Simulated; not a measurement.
# Cu2Cr2S4, PBE +U: a self-consistent calculation at fixed positions

Program: an electronic-structure code (development build), plane waves with its own PAW datasets. The cell is a known structure type with other elements put in, at an estimated volume. It was generated, and needn't be a real material.

## Input

Lengths are in Å, energies in eV and positions fractional. Keys for the starting density, mixing and convergence are left out.

```yaml
crystal:
  lattice:
    - [0.0, 5.181505, 0.0]
    - [5.181505, 0.0, 0.0]
    - [2.590752, 2.590752, -5.074021]
  atoms:
    - { symbol: Cu, position: [0.0, 0.0, 0.0], spin: 2.0 }
    - { symbol: Cu, position: [0.75, 0.25, 0.5], spin: 2.0 }
    - { symbol: Cr, position: [0.5, 0.5, 0.0], spin: -1.0 }
    - { symbol: Cr, position: [0.25, 0.75, 0.5], spin: -1.0 }
    - { symbol: S, position: [0.375, 0.397, 0.75], spin: 0.6 }
    - { symbol: S, position: [0.603, 0.125, 0.25], spin: 0.6 }
    - { symbol: S, position: [0.875, 0.853, 0.75], spin: 0.6 }
    - { symbol: S, position: [0.147, 0.625, 0.25], spin: 0.6 }
kpoints:
  mp_grid: { grid: [4, 4, 4], shift: [0.0, 0.0, 0.0] }
magnetization:
  spin_polarized: true
scf:
  occupations: { method: fermi_dirac }
  lower_state_search: "off"
hamiltonian:
  pseudopotentials: { kind: paw }
  xc: pbe
  hubbard:
    projectors: all-electron-ortho-atomic
    sites:
      - { species: Cr, l: d, u_eff: 2.32 }
      - { species: Cu, l: d, u_eff: 5.02 }
    double_counting: amf
basis:
  ecutwfc: 420
```

## Result

- Free energy: -23617.4681 eV per cell, -2952.1835 eV per atom (its zero depends on the PAW datasets)
- Valence electrons: 90
- Spin: collinear
- Total spin moment of the cell: about -2.0 μB

Electrons near each atom are the smooth valence density's integral over a sphere (radii in Å: Cu 1.40, Cr 1.40, S 1.32). The spheres may overlap, only waves up to 11 Å⁻¹ are summed, and the values aren't ionic charges. The spin moments are the program's own, from other spheres that don't overlap.

| Atom | Electrons | Spin moment, μB |
|---|---|---|
| Cu 1 | 18.70 | -0.04 |
| Cu 2 | 18.70 | -0.04 |
| Cr 3 | 13.98 | -0.71 |
| Cr 4 | 13.98 | -0.71 |
| S 5 | 5.69 | -0.05 |
| S 6 | 5.69 | -0.05 |
| S 7 | 5.69 | -0.05 |
| S 8 | 5.69 | -0.05 |

Long-wave Fourier components of the smooth valence density, as the integral over the cell of the density times exp(-iG·r), in electrons:

| h k l | d, Å | Re | Im |
|---|---|---|---|
| 0 1 0 | 4.615 | 4.39 | -4.39 |
| 0 1 1 | 4.615 | 4.39 | 4.39 |
| 1 0 0 | 4.615 | 4.39 | 4.39 |
| 1 0 1 | 4.615 | 4.39 | -4.39 |
| 1 1 0 | 2.970 | 47.6 | 10.3 |
| 1 1 2 | 2.970 | 47.6 | -10.3 |
| 1 -1 1 | 2.970 | 47.6 | 10.3 |
| 1 -1 -1 | 2.970 | 47.6 | -10.3 |
| 0 1 -1 | 2.833 | 5.64 | 5.64 |
| 1 0 -1 | 2.833 | 5.64 | -5.64 |
| 0 1 2 | 2.833 | 5.64 | -5.64 |
| 1 0 2 | 2.833 | 5.64 | 5.64 |
| 0 2 1 | 2.591 | 36.3 | 0.00 |
| 2 0 1 | 2.591 | 36.3 | 0.00 |

This state isn't known to be the ground state.
